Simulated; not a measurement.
# HCs, a composed functional: a self-consistent calculation at fixed positions

Program: an electronic-structure code (development build), plane waves with its own PAW datasets. The system is an isolated atom, molecule or cluster in a periodic box.

## Input

Lengths are in Å, energies in eV and positions fractional. Keys for the starting density, mixing and convergence are left out.

```yaml
crystal:
  lattice:
    - [11.787469, 0.0, 0.0]
    - [0.0, 11.723509, 0.0]
    - [0.0, 0.0, 12.516819]
  atoms:
    - { symbol: H, position: [0.452442, 0.552717, 0.350657] }
    - { symbol: Cs, position: [0.638234, 0.593224, 0.407299] }
kpoints:
  mp_grid: { grid: [1, 1, 1], shift: [0.0, 0.0, 0.0] }
magnetization:
  spin_polarized: false
scf:
  occupations: { method: gaussian, width: 0.2806 }
  lower_state_search: "off"
hamiltonian:
  pseudopotentials: { kind: paw }
  xc: { exchange: r2scan, correlation: pbesol }
basis:
  ecutwfc: 500
```

## Result

- Free energy: -5711.0923 eV per cell, -2855.5461 eV per atom (its zero depends on the PAW datasets)
- Energy extrapolated to zero smearing: -5711.0923 eV per cell
- Valence electrons: 10
- k-points at the start of the run: 1
- Spin: not polarised

Electrons near each atom are the smooth valence density's integral over a sphere (radii in Å: H 0.66, Cs 1.40). The spheres may overlap, only waves up to 11 Å⁻¹ are summed, and the values aren't ionic charges.

| Atom | Electrons |
|---|---|
| H 1 | 0.61 |
| Cs 2 | 6.71 |

Long-wave Fourier components of the smooth valence density, as its integral over the cell times exp(-iG·r), in electrons:

| h k l | d, Å | Re | Im |
|---|---|---|---|
| 0 0 1 | 12.517 | -7.50 | -5.60 |
| 1 0 0 | 11.787 | -6.48 | 5.42 |
| 0 1 0 | 11.723 | -7.99 | 4.82 |
| 1 0 1 | 8.581 | 7.42 | -0.66 |
| 1 0 -1 | 8.581 | 2.08 | -8.18 |
| 0 1 1 | 8.556 | 8.58 | 0.83 |
| 0 1 -1 | 8.556 | 3.34 | -8.22 |
| 1 1 0 | 8.312 | 2.30 | -7.20 |
| 1 -1 0 | 8.312 | 8.18 | -1.16 |
| 1 1 1 | 6.925 | -5.18 | 4.09 |
| 1 1 -1 | 6.925 | 2.30 | 7.29 |
| 1 -1 1 | 6.925 | -6.55 | -3.41 |
| 1 -1 -1 | 6.925 | -5.82 | 5.69 |
| 0 0 2 | 6.258 | 2.22 | 7.38 |

This state isn't known to be the ground state.
